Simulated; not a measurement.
# SnLiAu2, HSE06: a self-consistent calculation at fixed positions

Program: an electronic-structure code (development build), plane waves with its own PAW datasets. The cell is a known structure type with other elements put in, then strained and with its atoms displaced. It was generated, and needn't be a real material.

## Input

Lengths are in Å, energies in eV and positions fractional. Keys for the starting density, mixing and convergence are left out.

```yaml
crystal:
  lattice:
    - [-0.002386, 3.27388, 3.268377]
    - [3.266988, 0.005038, 3.260953]
    - [3.270111, 3.269579, 0.001915]
  atoms:
    - { symbol: Sn, position: [0.923498, 0.985866, 0.079155] }
    - { symbol: Li, position: [0.489209, 0.461677, 0.512285] }
    - { symbol: Au, position: [0.275187, 0.226879, 0.245068] }
    - { symbol: Au, position: [0.799068, 0.730074, 0.751514] }
kpoints:
  mp_grid: { grid: [3, 3, 3], shift: [0, 0, 0] }
magnetization:
  spin_polarized: false
scf:
  occupations: { method: cold, width: 0.0117 }
hamiltonian:
  pseudopotentials: { kind: paw }
  xc: hse06
basis:
  ecutwfc: 420
```

## Result

The hybrid ran on the mesh above. Its free energy and density were then corrected to a 5×5×5 mesh, by adding the change that a PBE run showed between the two meshes.

- Free energy: -32538.4581 eV per cell, -8134.6145 eV per atom (its zero depends on the PAW datasets)
- Valence electrons: 55
- k-points at the start of the run: 14
- Spin: not polarised

Electrons near each atom are the smooth valence density's integral over a sphere (radii in Å: Sn 1.40, Li 1.40, Au 1.40). The spheres may overlap, only waves up to 11 Å⁻¹ are summed, and the values aren't ionic charges.

| Atom | Electrons |
|---|---|
| Sn 1 | 12.46 |
| Li 2 | 2.86 |
| Au 3 | 17.98 |
| Au 4 | 17.96 |

Long-wave Fourier components of the smooth valence density, as its integral over the cell times exp(-iG·r), in electrons:

| h k l | d, Å | Re | Im |
|---|---|---|---|
| 1 0 0 | 3.779 | 8.45 | 3.79 |
| 1 1 1 | 3.775 | 4.68 | 0.45 |
| 0 0 1 | 3.772 | 6.93 | -4.40 |
| 0 1 0 | 3.767 | 7.84 | 0.39 |
| 0 1 1 | 3.270 | -15.0 | -6.85 |
| 1 0 1 | 3.269 | -13.8 | 5.40 |
| 1 1 0 | 3.264 | -15.8 | 7.82 |
| 2 1 1 | 2.313 | 23.2 | -1.75 |
| 1 1 2 | 2.312 | 24.6 | -3.65 |
| 1 0 -1 | 2.312 | 22.1 | 1.11 |
| 1 -1 0 | 2.312 | 23.6 | -4.24 |
| 1 2 1 | 2.308 | 24.9 | 2.55 |
| 0 1 -1 | 2.306 | 24.1 | 6.09 |
| 2 0 1 | 1.973 | 1.04 | 3.23 |

This state isn't known to be the ground state.
